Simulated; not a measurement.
# Ru7Ga4Zn3, r2SCAN: a self-consistent calculation at fixed positions

Program: an electronic-structure code (development build), plane waves with its own PAW datasets. The cell is a known structure type with other elements put in, at an estimated volume. It was generated, and needn't be a real material.

## Input

Lengths are in Å, energies in eV and positions fractional. Keys for the starting density, mixing and convergence are left out.

```yaml
crystal:
  lattice:
    - [5.802624, 3.350144, 1.760936]
    - [-5.802624, 3.350144, 1.760936]
    - [0.0, -6.700298, 1.760936]
  atoms:
    - { symbol: Ru, position: [0.54, 0.54, 0.54] }
    - { symbol: Ga, position: [0.467, 0.648, 0.879] }
    - { symbol: Ga, position: [0.879, 0.467, 0.648] }
    - { symbol: Ga, position: [0.648, 0.879, 0.467] }
    - { symbol: Ga, position: [0.056, 0.056, 0.056] }
    - { symbol: Ru, position: [0.851, 0.592, 0.028] }
    - { symbol: Ru, position: [0.028, 0.851, 0.592] }
    - { symbol: Ru, position: [0.592, 0.028, 0.851] }
    - { symbol: Zn, position: [0.539, 0.371, 0.097] }
    - { symbol: Zn, position: [0.097, 0.539, 0.371] }
    - { symbol: Zn, position: [0.371, 0.097, 0.539] }
    - { symbol: Ru, position: [0.136, 0.383, 0.974] }
    - { symbol: Ru, position: [0.974, 0.136, 0.383] }
    - { symbol: Ru, position: [0.383, 0.974, 0.136] }
kpoints:
  mp_grid: { grid: [4, 4, 4], shift: [0.0, 0.0, 0.0] }
magnetization:
  spin_polarized: false
scf:
  occupations: { method: tetrahedron }
  lower_state_search: "off"
hamiltonian:
  pseudopotentials: { kind: paw }
  xc: r2scan
basis:
  ecutwfc: 500
```

## Result

- Free energy: -66372.1170 eV per cell, -4740.8655 eV per atom (its zero depends on the PAW datasets)
- Valence electrons: 200
- k-points at the start of the run: 14
- Spin: not polarised

Electrons near each atom are the smooth valence density's integral over a sphere (radii in Å: Ru 1.40, Ga 1.40, Zn 1.40). The spheres may overlap, only waves up to 11 Å⁻¹ are summed, and the values aren't ionic charges.

| Atom | Electrons |
|---|---|
| Ru 1 | 15.23 |
| Ga 2 | 12.34 |
| Ga 3 | 12.34 |
| Ga 4 | 12.34 |
| Ga 5 | 12.54 |
| Ru 6 | 15.16 |
| Ru 7 | 15.16 |
| Ru 8 | 15.16 |
| Zn 9 | 11.62 |
| Zn 10 | 11.62 |
| Zn 11 | 11.62 |
| Ru 12 | 15.12 |
| Ru 13 | 15.12 |
| Ru 14 | 15.12 |

Long-wave Fourier components of the smooth valence density, as its integral over the cell times exp(-iG·r), in electrons:

| h k l | d, Å | Re | Im |
|---|---|---|---|
| 1 -1 0 | 5.803 | 3.96 | -2.92 |
| 1 0 -1 | 5.803 | 3.96 | 2.92 |
| 0 1 -1 | 5.803 | 3.96 | -2.92 |
| 0 0 1 | 4.676 | 1.05 | 1.66 |
| 0 1 0 | 4.676 | 1.05 | 1.66 |
| 1 0 0 | 4.676 | 1.05 | 1.66 |
| 1 1 -1 | 3.641 | -4.83 | -3.79 |
| 1 -1 1 | 3.641 | -4.83 | -3.79 |
| 1 -1 -1 | 3.641 | -4.83 | 3.79 |
| 2 -1 -1 | 3.350 | 4.85 | -2.03 |
| 1 -2 1 | 3.350 | 4.85 | 2.03 |
| 1 1 -2 | 3.350 | 4.85 | 2.03 |
| 1 -2 0 | 3.084 | -3.93 | 1.46 |
| 2 -1 0 | 3.084 | 4.16 | -0.01 |

This state isn't known to be the ground state.
